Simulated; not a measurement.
# Li4Cl8Ni2, PBEsol: a self-consistent calculation at fixed positions

Program: an electronic-structure code (development build), plane waves with its own PAW datasets. The cell is a known structure type with other elements put in, at an estimated volume. It was generated, and needn't be a real material.

## Input

Lengths are in Å, energies in eV and positions fractional. Keys for the starting density, mixing and convergence are left out.

```yaml
crystal:
  lattice:
    - [3.76955548, 0.0, 0.0]
    - [0.0, 11.08712372, 0.0]
    - [-0.28641598, 0.0, 6.65328795]
  atoms:
    - { symbol: Li, position: [0.5153, 0.179, 0.4035] }
    - { symbol: Li, position: [0.4847, 0.679, 0.0965] }
    - { symbol: Li, position: [0.4847, 0.821, 0.5965] }
    - { symbol: Li, position: [0.5153, 0.321, 0.9035] }
    - { symbol: Cl, position: [0.0064, 0.1963, 0.121] }
    - { symbol: Cl, position: [0.9936, 0.6963, 0.379] }
    - { symbol: Cl, position: [0.9936, 0.8037, 0.879] }
    - { symbol: Cl, position: [0.0064, 0.3037, 0.621] }
    - { symbol: Ni, position: [0.0, 0.0, 0.0], spin: 2.0 }
    - { symbol: Ni, position: [0.0, 0.5, 0.5], spin: -2.0 }
    - { symbol: Cl, position: [0.4433, 0.9528, 0.2479] }
    - { symbol: Cl, position: [0.5567, 0.4528, 0.2521] }
    - { symbol: Cl, position: [0.5567, 0.0472, 0.7521] }
    - { symbol: Cl, position: [0.4433, 0.5472, 0.7479] }
kpoints:
  mp_grid: { grid: [5, 2, 3], shift: [0.0, 0.0, 0.0] }
magnetization:
  spin_polarized: true
scf:
  occupations: { method: fermi_dirac, width: 0.0258 }
hamiltonian:
  pseudopotentials: { kind: paw }
  xc: pbesol
basis:
  ecutwfc: 420
```

## Result

- Free energy: -20925.1138 eV per cell, -1494.6510 eV per atom (its zero depends on the PAW datasets)
- Energy extrapolated to zero smearing: -20925.1138 eV per cell
- Valence electrons: 104
- k-points at the start of the run: 16
- Spin: collinear
- Total spin moment of the cell: about 0.0 μB

Electrons near each atom are the smooth valence density's integral over a sphere (radii in Å: Li 1.40, Cl 1.28, Ni 1.38). The spheres may overlap, only waves up to 11 Å⁻¹ are summed, and the values aren't ionic charges. The spin moments are the program's own, from other spheres that don't overlap.

| Atom | Electrons | Spin moment, μB |
|---|---|---|
| Li 1 | 2.43 | 0.00 |
| Li 2 | 2.43 | 0.00 |
| Li 3 | 2.43 | 0.00 |
| Li 4 | 2.43 | 0.00 |
| Cl 5 | 6.23 | 0.06 |
| Cl 6 | 6.23 | -0.06 |
| Cl 7 | 6.23 | 0.06 |
| Cl 8 | 6.23 | -0.06 |
| Ni 9 | 17.30 | 1.46 |
| Ni 10 | 17.30 | -1.46 |
| Cl 11 | 6.19 | 0.12 |
| Cl 12 | 6.19 | -0.12 |
| Cl 13 | 6.19 | 0.12 |
| Cl 14 | 6.19 | -0.12 |

Long-wave Fourier components of the smooth valence density, as its integral over the cell times exp(-iG·r), in electrons:

| h k l | d, Å | Re | Im |
|---|---|---|---|
| 0 1 1 | 5.705 | 35.2 | 0.00 |
| 0 1 -1 | 5.705 | 35.2 | 0.00 |
| 0 2 0 | 5.544 | 27.6 | 0.00 |
| 0 2 1 | 4.259 | -1.25 | 0.00 |
| 0 2 -1 | 4.259 | 1.25 | 0.00 |
| 1 0 0 | 3.766 | 22.6 | 0.00 |
| 1 1 0 | 3.566 | 1.80 | 0.00 |
| 1 -1 0 | 3.566 | -1.80 | 0.00 |
| 0 0 2 | 3.327 | 15.5 | 0.00 |
| 0 3 1 | 3.231 | 24.2 | 0.00 |
| 0 3 -1 | 3.231 | 24.2 | 0.00 |
| 1 1 -1 | 3.198 | 38.9 | 0.00 |
| 1 -1 -1 | 3.198 | 38.9 | 0.00 |
| 0 1 2 | 3.186 | -8.00 | 0.00 |

This state isn't known to be the ground state.
